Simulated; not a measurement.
# Cl6Ga2, r2SCAN: a self-consistent calculation at fixed positions

Program: an electronic-structure code (development build), plane waves with its own PAW datasets. The cell matches entry 8103997 of the Crystallography Open Database, at 0.996 times its volume per atom.

## Input

Lengths are in Å, energies in eV and positions fractional. Keys for the starting density, mixing and convergence are left out.

```yaml
crystal:
  lattice:
    - [5.96519148, 3.42244624, 0.0]
    - [5.96519148, -3.42244624, 0.0]
    - [4.10690553, 0.0, -5.71746729]
  atoms:
    - { symbol: Cl, position: [0.7369, 0.2631, 0.0] }
    - { symbol: Cl, position: [0.2631, 0.7369, 0.0] }
    - { symbol: Cl, position: [0.30765, 0.30765, 0.5591] }
    - { symbol: Cl, position: [0.69235, 0.69235, 0.4409] }
    - { symbol: Cl, position: [0.17873, 0.17873, 0.1953] }
    - { symbol: Cl, position: [0.82127, 0.82127, 0.8047] }
    - { symbol: Ga, position: [0.34131, 0.34131, 0.23002] }
    - { symbol: Ga, position: [0.65869, 0.65869, 0.76998] }
kpoints:
  mp_grid: { grid: [3, 3, 3], shift: [0.5, 0.5, 0.5] }
magnetization:
  spin_polarized: false
scf:
  occupations: { method: fermi_dirac, width: 0.0317 }
  lower_state_search: "off"
hamiltonian:
  pseudopotentials: { kind: paw }
  xc: r2scan
basis:
  ecutwfc: 500
```

## Result

- Free energy: -14092.1470 eV per cell, -1761.5184 eV per atom (its zero depends on the PAW datasets)
- Energy extrapolated to zero smearing: -14092.1470 eV per cell
- Valence electrons: 68
- k-points at the start of the run: 10
- Spin: not polarised

Electrons near each atom are the smooth valence density's integral over a sphere (radii in Å: Cl 1.28, Ga 1.40). The spheres may overlap, only waves up to 11 Å⁻¹ are summed, and the values aren't ionic charges.

| Atom | Electrons |
|---|---|
| Cl 1 | 6.26 |
| Cl 2 | 6.26 |
| Cl 3 | 6.27 |
| Cl 4 | 6.27 |
| Cl 5 | 6.27 |
| Cl 6 | 6.27 |
| Ga 7 | 12.47 |
| Ga 8 | 12.47 |

Long-wave Fourier components of the smooth valence density, as its integral over the cell times exp(-iG·r), in electrons:

| h k l | d, Å | Re | Im |
|---|---|---|---|
| 0 0 1 | 5.718 | 7.33 | 0.00 |
| 1 1 1 | 5.673 | 24.9 | 0.00 |
| 0 1 0 | 5.591 | -12.3 | 0.00 |
| 1 0 0 | 5.591 | -12.3 | 0.00 |
| 0 1 1 | 4.907 | -20.9 | 0.00 |
| 1 0 1 | 4.907 | -20.9 | 0.00 |
| 1 1 0 | 4.845 | -13.0 | 0.00 |
| 1 1 2 | 3.520 | 19.4 | 0.00 |
| 0 1 -1 | 3.458 | 22.2 | 0.00 |
| 1 0 -1 | 3.458 | 22.2 | 0.00 |
| 1 2 1 | 3.438 | -10.2 | 0.00 |
| 2 1 1 | 3.438 | -10.2 | 0.00 |
| 1 -1 0 | 3.422 | 27.4 | 0.00 |
| 1 0 2 | 2.985 | -7.45 | 0.00 |

This state isn't known to be the ground state.
